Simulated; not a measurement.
# Sr2Cu3O4Br2F, a composed functional: a self-consistent calculation at fixed positions

Program: an electronic-structure code (development build), plane waves with its own PAW datasets. The cell is a crystal's, with a point defect. It was generated, and needn't be a real material.

## Input

Lengths are in Å, energies in eV and positions fractional. Keys for the starting density, mixing and convergence are left out.

```yaml
crystal:
  lattice:
    - [0.028496, 5.549152, -0.023855]
    - [5.46049, 0.028496, -0.073839]
    - [2.83399, 2.817738, -6.775974]
  atoms:
    - { symbol: Sr, position: [0.369252, 0.349531, 0.318637] }
    - { symbol: Sr, position: [0.641159, 0.657516, 0.72428] }
    - { symbol: Cu, position: [0.510143, 0.971822, 0.046151] }
    - { symbol: Cu, position: [0.024378, 0.500728, 0.014527] }
    - { symbol: Cu, position: [0.975664, 0.024413, 0.998464] }
    - { symbol: O, position: [0.238789, 0.256284, 0.989995] }
    - { symbol: O, position: [0.263372, 0.790777, 0.979427] }
    - { symbol: O, position: [0.759517, 0.744837, 0.02906] }
    - { symbol: O, position: [0.732576, 0.268423, 0.997181] }
    - { symbol: Br, position: [0.747309, 0.237773, 0.509561] }
    - { symbol: Br, position: [0.247477, 0.755365, 0.466818] }
    - { symbol: F, position: [0.09458, 0.076232, 0.688724] }
kpoints:
  mp_grid: { grid: [4, 4, 3], shift: [0.0, 0.5, 0.0] }
magnetization:
  spin_polarized: false
scf:
  occupations: { method: methfessel_paxton, width: 0.0102 }
  lower_state_search: "off"
hamiltonian:
  pseudopotentials: { kind: paw }
  xc:
    exchange: { pbe: { weight: 1.0, kappa: 1.227, mu: 0.1617 } }
    correlation: pbe
total_charge: -2
basis:
  ecutwfc: 420
```

## Result

- Free energy: -35383.9306 eV per cell, -2948.6609 eV per atom (its zero depends on the PAW datasets)
- Energy extrapolated to zero smearing: -35383.9306 eV per cell
- Valence electrons: 124
- k-points at the start of the run: 24
- Spin: not polarised

Electrons near each atom are the smooth valence density's integral over a sphere (radii in Å: Sr 1.40, Cu 1.40, O 0.95, Br 1.40, F 0.96). The spheres may overlap, only waves up to 11 Å⁻¹ are summed, and the values aren't ionic charges.

| Atom | Electrons |
|---|---|
| Sr 1 | 8.13 |
| Sr 2 | 8.08 |
| Cu 3 | 19.34 |
| Cu 4 | 19.37 |
| Cu 5 | 19.61 |
| O 6 | 5.69 |
| O 7 | 5.65 |
| O 8 | 5.74 |
| O 9 | 5.69 |
| Br 10 | 6.25 |
| Br 11 | 6.25 |
| F 12 | 6.71 |

Long-wave Fourier components of the smooth valence density, as its integral over the cell times exp(-iG·r), in electrons:

| h k l | d, Å | Re | Im |
|---|---|---|---|
| 0 0 1 | 6.725 | 56.8 | -0.34 |
| 1 0 1 | 5.145 | 11.4 | 12.0 |
| 1 0 0 | 5.114 | 12.3 | -2.42 |
| 0 1 1 | 5.106 | 10.6 | 5.34 |
| 0 1 0 | 5.012 | 15.2 | -2.59 |
| 1 1 1 | 3.911 | -7.90 | 7.97 |
| 1 -1 0 | 3.872 | -6.30 | 8.24 |
| 0 1 2 | 3.511 | 18.4 | -10.5 |
| 1 0 2 | 3.502 | 26.6 | 2.52 |
| 1 0 -1 | 3.473 | 19.2 | -4.46 |
| 0 1 -1 | 3.420 | 17.3 | 0.13 |
| 1 1 2 | 3.419 | -14.5 | 17.4 |
| 1 -1 -1 | 3.375 | -13.5 | -1.88 |
| 0 0 2 | 3.363 | 55.5 | -11.4 |

This state isn't known to be the ground state.
